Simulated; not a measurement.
# Y3Ag3Ge3, a composed functional: a self-consistent calculation at fixed positions

Program: an electronic-structure code (development build), plane waves with its own PAW datasets. The cell is a known structure type with other elements put in, at an estimated volume. It was generated, and needn't be a real material.

## Input

Lengths are in Å, energies in eV and positions fractional. Keys for the starting density, mixing and convergence are left out.

```yaml
crystal:
  lattice:
    - [7.210755, 0.0, 0.0]
    - [-3.605378, 6.244698, 0.0]
    - [0.0, 0.0, 4.259985]
  atoms:
    - { symbol: "Y", position: [0.5828, 0.0, 0.0] }
    - { symbol: "Y", position: [0.4172, 0.4172, 0.0] }
    - { symbol: "Y", position: [0.0, 0.5828, 0.0] }
    - { symbol: Ag, position: [0.3333, 0.6667, 0.5] }
    - { symbol: Ag, position: [0.6667, 0.3333, 0.5] }
    - { symbol: Ag, position: [0.0, 0.0, 0.0] }
    - { symbol: Ge, position: [0.2459, 0.0, 0.5] }
    - { symbol: Ge, position: [0.7541, 0.7541, 0.5] }
    - { symbol: Ge, position: [0.0, 0.2459, 0.5] }
kpoints:
  mp_grid: { grid: [2, 2, 3], shift: [0, 0, 0] }
magnetization:
  spin_polarized: false
scf:
  occupations: { method: fermi_dirac, width: 0.032 }
hamiltonian:
  pseudopotentials: { kind: paw }
  xc: { exchange: pbesol, correlation: pbesol, exx: { coeff: 0.107 } }
basis:
  ecutwfc: 420
```

## Result

The hybrid ran on the mesh above. Its free energy and density were then corrected to a 3×3×4 mesh, by adding the change that a PBEsol run showed between the two meshes.

- Free energy: -46783.1860 eV per cell, -5198.1318 eV per atom (its zero depends on the PAW datasets)
- Valence electrons: 132
- k-points at the start of the run: 6
- Spin: not polarised

Electrons near each atom are the smooth valence density's integral over a sphere (radii in Å: Y 1.40, Ag 1.40, Ge 1.40). The spheres may overlap, only waves up to 11 Å⁻¹ are summed, and the values aren't ionic charges.

| Atom | Electrons |
|---|---|
| Y 1 | 8.80 |
| Y 2 | 8.80 |
| Y 3 | 8.80 |
| Ag 4 | 18.23 |
| Ag 5 | 18.23 |
| Ag 6 | 18.18 |
| Ge 7 | 12.85 |
| Ge 8 | 12.85 |
| Ge 9 | 12.85 |

Long-wave Fourier components of the smooth valence density, as its integral over the cell times exp(-iG·r), in electrons:

| h k l | d, Å | Re | Im |
|---|---|---|---|
| 0 1 0 | 6.245 | 6.69 | 0.00 |
| 1 0 0 | 6.245 | 6.69 | 0.00 |
| 1 -1 0 | 6.245 | 6.67 | 0.00 |
| 0 0 1 | 4.260 | -27.8 | 0.00 |
| 1 1 0 | 3.605 | 24.8 | -9.09 |
| 1 -2 0 | 3.605 | 24.8 | -9.11 |
| 2 -1 0 | 3.605 | 24.8 | 9.11 |
| 0 1 1 | 3.519 | 12.4 | -0.01 |
| 0 1 -1 | 3.519 | 12.4 | -0.01 |
| 1 0 1 | 3.519 | 12.4 | -0.01 |
| 1 0 -1 | 3.519 | 12.4 | -0.01 |
| 1 -1 1 | 3.519 | 12.4 | 0.00 |
| 1 -1 -1 | 3.519 | 12.4 | 0.00 |
| 0 2 0 | 3.122 | 0.88 | 0.01 |

This state isn't known to be the ground state.
